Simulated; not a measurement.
# C2ONH4, PBE: a self-consistent calculation at fixed positions

Program: an electronic-structure code (development build), plane waves with its own PAW datasets. The system is an isolated atom, molecule or cluster in a periodic box.

## Input

Lengths are in Å, energies in eV and positions fractional. Keys for the starting density, mixing and convergence are left out.

```yaml
crystal:
  lattice:
    - [10.621879, 0.0, 0.0]
    - [0.0, 9.619281, 0.0]
    - [0.0, 0.0, 12.212232]
  atoms:
    - { symbol: C, position: [0.432789247, 0.412640999, 0.602597797], spin: 1.0 }
    - { symbol: O, position: [0.55140118, 0.476612091, 0.580630499] }
    - { symbol: "N", position: [0.609577792, 0.433590158, 0.493737212] }
    - { symbol: C, position: [0.589503428, 0.495236841, 0.402854242] }
    - { symbol: H, position: [0.374670663, 0.441635156, 0.534472222] }
    - { symbol: H, position: [0.392413797, 0.450122504, 0.67496268] }
    - { symbol: H, position: [0.537445604, 0.587359001, 0.39677025] }
    - { symbol: H, position: [0.625329337, 0.45230341, 0.32503732] }
kpoints:
  mp_grid: { grid: [1, 1, 1], shift: [0.0, 0.0, 0.0] }
magnetization:
  spin_polarized: true
scf:
  occupations: { method: fermi_dirac }
hamiltonian:
  pseudopotentials: { kind: paw }
  xc: pbe
basis:
  ecutwfc: 420
```

## Result

- Free energy: -1511.7176 eV per cell, -188.9647 eV per atom (its zero depends on the PAW datasets)
- Energy extrapolated to zero smearing: -1511.7172 eV per cell
- Valence electrons: 23
- k-points at the start of the run: 1
- Spin: collinear
- Total spin moment of the cell: about 1.0 μB

Electrons near each atom are the smooth valence density's integral over a sphere (radii in Å: C 1.06, O 0.95, N 1.02, H 0.66). The spheres may overlap, only waves up to 11 Å⁻¹ are summed, and the values aren't ionic charges. The spin moments are the program's own, from other spheres that don't overlap.

| Atom | Electrons | Spin moment, μB |
|---|---|---|
| C 1 | 4.43 | 0.13 |
| O 2 | 6.06 | 0.13 |
| N 3 | 5.70 | 0.02 |
| C 4 | 4.81 | 0.00 |
| H 5 | 0.90 | 0.01 |
| H 6 | 0.93 | 0.00 |
| H 7 | 0.93 | 0.00 |
| H 8 | 0.85 | 0.00 |

Long-wave Fourier components of the smooth valence density, as its integral over the cell times exp(-iG·r), in electrons:

| h k l | d, Å | Re | Im |
|---|---|---|---|
| 0 0 1 | 12.212 | -18.9 | 2.53 |
| 1 0 0 | 10.622 | -19.0 | 5.10 |
| 0 1 0 | 9.619 | -20.5 | -5.43 |
| 1 0 1 | 8.014 | 18.2 | -7.11 |
| 1 0 -1 | 8.014 | 13.1 | -2.14 |
| 0 1 1 | 7.557 | 18.7 | 2.43 |
| 0 1 -1 | 7.557 | 15.1 | 6.67 |
| 1 1 0 | 7.130 | 17.4 | -0.53 |
| 1 -1 0 | 7.130 | 16.5 | -9.14 |
| 1 1 1 | 6.157 | -18.4 | 2.16 |
| 1 1 -1 | 6.157 | -10.7 | -0.69 |
| 1 -1 1 | 6.157 | -14.0 | 10.7 |
| 1 -1 -1 | 6.157 | -12.8 | 5.11 |
| 0 0 2 | 6.106 | 9.68 | -4.05 |

This state isn't known to be the ground state.
